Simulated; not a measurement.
# Cl7I2Cs3, PBE: a self-consistent calculation at fixed positions

Program: an electronic-structure code (development build), plane waves with its own PAW datasets. The cell is a known structure type with other elements put in, then strained and with its atoms displaced. It was generated, and needn't be a real material.

## Input

Lengths are in Å, energies in eV and positions fractional. Keys for the starting density, mixing and convergence are left out.

```yaml
crystal:
  lattice:
    - [-0.015494, 5.338058, 0.006434]
    - [5.393227, -0.015494, -0.018151]
    - [2.736131, 2.644528, -13.944979]
  atoms:
    - { symbol: Cl, position: [0.504036, 0.502575, 0.99637] }
    - { symbol: Cl, position: [0.603794, 0.099506, 0.795115] }
    - { symbol: Cl, position: [0.102216, 0.602412, 0.800492] }
    - { symbol: Cl, position: [0.393737, 0.881847, 0.198912] }
    - { symbol: Cl, position: [0.89064, 0.400302, 0.201762] }
    - { symbol: I, position: [0.402317, 0.403509, 0.192606] }
    - { symbol: I, position: [0.61054, 0.597577, 0.800539] }
    - { symbol: Cs, position: [0.195215, 0.180649, 0.625338] }
    - { symbol: Cs, position: [0.796854, 0.803654, 0.380904] }
    - { symbol: Cl, position: [0.298018, 0.310315, 0.384218] }
    - { symbol: Cl, position: [0.695206, 0.672973, 0.622436] }
    - { symbol: Cs, position: [0.01838, 0.99917, 0.003033] }
kpoints:
  mp_grid: { grid: [4, 4, 2], shift: [0.5, 0.0, 0.5] }
magnetization:
  spin_polarized: false
scf:
  occupations: { method: fermi_dirac }
  lower_state_search: "off"
hamiltonian:
  pseudopotentials: { kind: paw }
  xc: pbe
basis:
  ecutwfc: 420
```

## Result

- Free energy: -39604.9645 eV per cell, -3300.4137 eV per atom (its zero depends on the PAW datasets)
- Energy extrapolated to zero smearing: -39604.9020 eV per cell
- Valence electrons: 110
- k-points at the start of the run: 16
- Spin: not polarised

Electrons near each atom are the smooth valence density's integral over a sphere (radii in Å: Cl 1.28, I 1.40, Cs 1.40). The spheres may overlap, only waves up to 11 Å⁻¹ are summed, and the values aren't ionic charges.

| Atom | Electrons |
|---|---|
| Cl 1 | 6.16 |
| Cl 2 | 6.22 |
| Cl 3 | 6.21 |
| Cl 4 | 6.20 |
| Cl 5 | 6.20 |
| I 6 | 15.02 |
| I 7 | 15.04 |
| Cs 8 | 6.68 |
| Cs 9 | 6.68 |
| Cl 10 | 6.22 |
| Cl 11 | 6.25 |
| Cs 12 | 6.67 |

Long-wave Fourier components of the smooth valence density, as its integral over the cell times exp(-iG·r), in electrons:

| h k l | d, Å | Re | Im |
|---|---|---|---|
| 0 0 1 | 13.939 | 12.3 | 0.70 |
| 0 0 2 | 6.969 | -29.2 | -1.23 |
| 0 1 1 | 5.302 | -21.1 | 0.46 |
| 0 1 0 | 5.288 | -23.0 | 0.66 |
| 1 0 0 | 5.245 | -21.6 | 0.42 |
| 1 0 1 | 5.240 | -22.4 | -0.39 |
| 0 1 2 | 4.678 | 7.24 | -0.39 |
| 0 1 -1 | 4.651 | 6.55 | 0.04 |
| 0 0 3 | 4.646 | -14.6 | -2.61 |
| 1 0 -1 | 4.633 | 8.04 | -0.91 |
| 1 0 2 | 4.624 | 6.17 | -0.89 |
| 0 1 3 | 3.889 | 23.1 | -0.34 |
| 0 1 -2 | 3.863 | 23.2 | -0.84 |
| 1 0 -2 | 3.860 | 23.1 | -2.64 |

This state isn't known to be the ground state.
